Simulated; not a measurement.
# Co3As4, PBE: a self-consistent calculation at fixed positions

Program: an electronic-structure code (development build), plane waves with its own PAW datasets. The cell is a crystal's, with a point defect. It was generated, and needn't be a real material.

## Input

Lengths are in Å, energies in eV and positions fractional. Keys for the starting density, mixing and convergence are left out.

```yaml
crystal:
  lattice:
    - [5.261446, -0.067612, 0.10003]
    - [-0.075054, 5.909065, -0.016232]
    - [0.066015, -0.00965, 3.615782]
  atoms:
    - { symbol: Co, position: [0.011227, 0.178488, 0.212017] }
    - { symbol: Co, position: [0.012896, 0.825477, 0.787742] }
    - { symbol: Co, position: [0.479466, 0.743163, 0.772081] }
    - { symbol: As, position: [0.228162, 0.559551, 0.249106] }
    - { symbol: As, position: [0.734186, 0.37106, 0.84728] }
    - { symbol: As, position: [0.664289, 0.93735, 0.245813] }
    - { symbol: As, position: [0.327215, 0.146875, 0.714768] }
kpoints:
  mp_grid: { grid: [4, 3, 5], shift: [0.0, 0.5, 0.0] }
magnetization:
  spin_polarized: false
scf:
  occupations: { method: fermi_dirac }
  lower_state_search: "off"
hamiltonian:
  pseudopotentials: { kind: paw }
  xc: pbe
basis:
  ecutwfc: 420
```

## Result

- Free energy: -34802.6026 eV per cell, -4971.8004 eV per atom (its zero depends on the PAW datasets)
- Energy extrapolated to zero smearing: -34802.4925 eV per cell
- Valence electrons: 111
- k-points at the start of the run: 31
- Spin: not polarised

Electrons near each atom are the smooth valence density's integral over a sphere (radii in Å: Co 1.39, As 1.40). The spheres may overlap, only waves up to 11 Å⁻¹ are summed, and the values aren't ionic charges.

| Atom | Electrons |
|---|---|
| Co 1 | 16.96 |
| Co 2 | 16.54 |
| Co 3 | 16.99 |
| As 4 | 14.04 |
| As 5 | 13.94 |
| As 6 | 14.28 |
| As 7 | 14.16 |

Long-wave Fourier components of the smooth valence density, as its integral over the cell times exp(-iG·r), in electrons:

| h k l | d, Å | Re | Im |
|---|---|---|---|
| 0 1 0 | 5.908 | 12.0 | 5.18 |
| 1 0 0 | 5.258 | 3.20 | -4.56 |
| 1 -1 0 | 3.978 | 1.19 | 15.7 |
| 1 1 0 | 3.879 | 6.20 | -5.90 |
| 0 0 1 | 3.614 | 12.7 | 11.2 |
| 0 1 -1 | 3.089 | 10.8 | -0.66 |
| 0 1 1 | 3.076 | -15.8 | -0.51 |
| 1 0 1 | 3.031 | 5.51 | -6.94 |
| 0 2 0 | 2.954 | -16.5 | -0.08 |
| 1 0 -1 | 2.928 | 3.58 | 20.8 |
| 1 -1 1 | 2.717 | 38.3 | 2.11 |
| 1 1 1 | 2.677 | 20.5 | 1.54 |
| 1 -1 -1 | 2.634 | -41.5 | -2.71 |
| 2 0 0 | 2.629 | 7.24 | -5.32 |

This state isn't known to be the ground state.
